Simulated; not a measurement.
# H8Ge2Hg2Cu4, a composed functional: a self-consistent calculation at fixed positions

Program: an electronic-structure code (development build), plane waves with its own PAW datasets. The cell is a known structure type with other elements put in, then strained and with its atoms displaced. It was generated, and needn't be a real material.

## Input

Lengths are in Å, energies in eV and positions fractional. Keys for the starting density, mixing and convergence are left out.

```yaml
crystal:
  lattice:
    - [-2.393132, 2.385154, 4.527664]
    - [4.840301, -0.014668, 0.035761]
    - [2.363796, 7.309043, -4.622872]
  atoms:
    - { symbol: H, position: [0.334404, 0.429981, 0.061061] }
    - { symbol: H, position: [0.806112, 0.408369, 0.566901] }
    - { symbol: H, position: [0.152425, 0.159768, 0.4169] }
    - { symbol: H, position: [0.685021, 0.133811, 0.927056] }
    - { symbol: H, position: [0.084832, 0.870547, 0.806693] }
    - { symbol: H, position: [0.580082, 0.890205, 0.296129] }
    - { symbol: H, position: [0.437358, 0.611583, 0.694744] }
    - { symbol: H, position: [0.950054, 0.615964, 0.204099] }
    - { symbol: Ge, position: [0.272821, 0.497547, 0.247909] }
    - { symbol: Ge, position: [0.742318, 0.50013, 0.788994] }
    - { symbol: Hg, position: [0.983723, 0.994109, 0.988021] }
    - { symbol: Hg, position: [0.50312, 0.014818, 0.513251] }
    - { symbol: Cu, position: [0.116297, 0.254829, 0.624165], spin: 1.0 }
    - { symbol: Cu, position: [0.609735, 0.248279, 0.124557], spin: 1.0 }
    - { symbol: Cu, position: [0.372125, 0.76441, 0.864491], spin: 1.0 }
    - { symbol: Cu, position: [0.863326, 0.715513, 0.391868], spin: 1.0 }
kpoints:
  mp_grid: { grid: [4, 4, 2], shift: [0.5, 0.0, 0.0] }
magnetization:
  spin_polarized: true
scf:
  occupations: { method: gaussian, width: 0.0124 }
hamiltonian:
  pseudopotentials: { kind: paw }
  xc: { exchange: r2scan, correlation: pbesol }
basis:
  ecutwfc: 500
```

## Result

- Free energy: -62961.9829 eV per cell, -3935.1239 eV per atom (its zero depends on the PAW datasets)
- Energy extrapolated to zero smearing: -62961.9828 eV per cell
- Valence electrons: 152
- k-points at the start of the run: 16
- Spin: collinear, with every site's spin moment under 0.01 μB

Electrons near each atom are the smooth valence density's integral over a sphere (radii in Å: H 0.66, Ge 1.40, Hg 1.40, Cu 1.40). The spheres may overlap, only waves up to 11 Å⁻¹ are summed, and the values aren't ionic charges.

| Atom | Electrons |
|---|---|
| H 1 | 0.60 |
| H 2 | 0.60 |
| H 3 | 0.59 |
| H 4 | 0.64 |
| H 5 | 0.61 |
| H 6 | 0.58 |
| H 7 | 0.60 |
| H 8 | 0.57 |
| Ge 9 | 12.60 |
| Ge 10 | 12.65 |
| Hg 11 | 18.55 |
| Hg 12 | 18.53 |
| Cu 13 | 18.03 |
| Cu 14 | 18.07 |
| Cu 15 | 18.17 |
| Cu 16 | 18.12 |

Long-wave Fourier components of the smooth valence density, as its integral over the cell times exp(-iG·r), in electrons:

| h k l | d, Å | Re | Im |
|---|---|---|---|
| 0 0 1 | 8.633 | 1.21 | 4.75 |
| 1 0 0 | 5.112 | -3.49 | 2.33 |
| 1 0 -1 | 4.568 | -12.5 | -1.52 |
| 0 0 2 | 4.317 | 10.6 | 4.44 |
| 0 1 0 | 4.303 | 5.75 | -1.34 |
| 1 -1 -1 | 4.251 | 11.0 | 1.20 |
| 1 0 1 | 4.247 | 6.53 | 4.36 |
| 0 1 1 | 4.208 | -0.92 | 6.08 |
| 1 -1 0 | 4.202 | -0.73 | -2.94 |
| 0 1 -1 | 3.572 | 3.80 | -4.77 |
| 1 -1 -2 | 3.516 | -5.53 | -6.64 |
| 1 0 -2 | 3.442 | 11.5 | 2.63 |
| 1 -1 1 | 3.435 | -12.6 | -3.22 |
| 0 1 2 | 3.415 | -15.0 | -5.80 |

This state isn't known to be the ground state.
